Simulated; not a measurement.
# Fe3O7P, r2SCAN +U: a self-consistent calculation at fixed positions

Program: an electronic-structure code (development build), plane waves with its own PAW datasets. The cell is a crystal's, with a point defect. It was generated, and needn't be a real material.

## Input

Lengths are in Å, energies in eV and positions fractional. Keys for the starting density, mixing and convergence are left out.

```yaml
crystal:
  lattice:
    - [4.087909, 2.350826, 2.47419]
    - [-3.930991, 2.354509, 2.195893]
    - [0.081648, -4.71477, 2.344563]
  atoms:
    - { symbol: Fe, position: [0.551773, 0.172432, 0.550214] }
    - { symbol: Fe, position: [0.560924, 0.574405, 0.145367] }
    - { symbol: Fe, position: [0.131164, 0.538854, 0.565777] }
    - { symbol: O, position: [0.042586, 0.982866, 0.012057] }
    - { symbol: O, position: [0.219071, 0.231631, 0.243615] }
    - { symbol: O, position: [0.376, 0.788394, 0.398474] }
    - { symbol: O, position: [0.413507, 0.369065, 0.783175] }
    - { symbol: O, position: [0.794338, 0.406611, 0.368128] }
    - { symbol: O, position: [0.842069, 0.148606, 0.869513] }
    - { symbol: O, position: [0.816139, 0.820112, 0.162285] }
    - { symbol: P, position: [0.153916, 0.851121, 0.833177] }
kpoints:
  mp_grid: { grid: [4, 4, 4], shift: [0.5, 0.0, 0.0] }
magnetization:
  spin_polarized: false
scf:
  occupations: { method: fermi_dirac, width: 0.0399 }
  lower_state_search: "off"
hamiltonian:
  pseudopotentials: { kind: paw }
  xc: r2scan
  hubbard: { projectors: atomic, sites: [{ species: Fe, l: d, u_eff: 1.36 }] }
basis:
  ecutwfc: 500
```

## Result

- Free energy: -18169.9102 eV per cell, -1651.8100 eV per atom (its zero depends on the PAW datasets)
- Energy extrapolated to zero smearing: -18169.8877 eV per cell
- Valence electrons: 95
- k-points at the start of the run: 32
- Spin: not polarised

Electrons near each atom are the smooth valence density's integral over a sphere (radii in Å: Fe 1.40, O 0.95, P 1.39). The spheres may overlap, only waves up to 11 Å⁻¹ are summed, and the values aren't ionic charges.

| Atom | Electrons |
|---|---|
| Fe 1 | 16.07 |
| Fe 2 | 16.58 |
| Fe 3 | 16.44 |
| O 4 | 6.14 |
| O 5 | 5.53 |
| O 6 | 5.59 |
| O 7 | 5.68 |
| O 8 | 5.60 |
| O 9 | 5.44 |
| O 10 | 5.64 |
| P 11 | 7.73 |

Eigenvalues of the Hubbard occupation matrices (for one spin):

- Fe 1 3d: 0.41 0.46 0.63 0.93 0.97
- Fe 2 3d: 0.44 0.49 0.61 0.92 0.96
- Fe 3 3d: 0.34 0.64 0.82 0.87 0.93

Long-wave Fourier components of the smooth valence density, as its integral over the cell times exp(-iG·r), in electrons:

| h k l | d, Å | Re | Im |
|---|---|---|---|
| 1 0 0 | 5.088 | -10.3 | -1.92 |
| 0 0 1 | 4.981 | -10.7 | -6.48 |
| 0 1 0 | 4.795 | -12.8 | -5.79 |
| 0 1 -1 | 4.062 | -2.64 | 3.84 |
| 1 0 -1 | 4.059 | -2.44 | 3.21 |
| 1 -1 0 | 4.002 | 1.03 | -1.76 |
| 1 0 1 | 3.208 | 12.1 | 14.4 |
| 1 -1 1 | 3.198 | 35.5 | -14.2 |
| 1 1 -1 | 3.151 | 38.6 | -18.4 |
| 1 1 0 | 3.134 | 8.14 | 10.8 |
| 0 1 1 | 3.057 | 17.8 | 12.9 |
| 1 -1 -1 | 3.047 | 35.0 | 19.4 |
| 2 0 0 | 2.544 | 8.27 | -12.3 |
| 2 0 -1 | 2.513 | 0.22 | 3.76 |

This state isn't known to be the ground state.
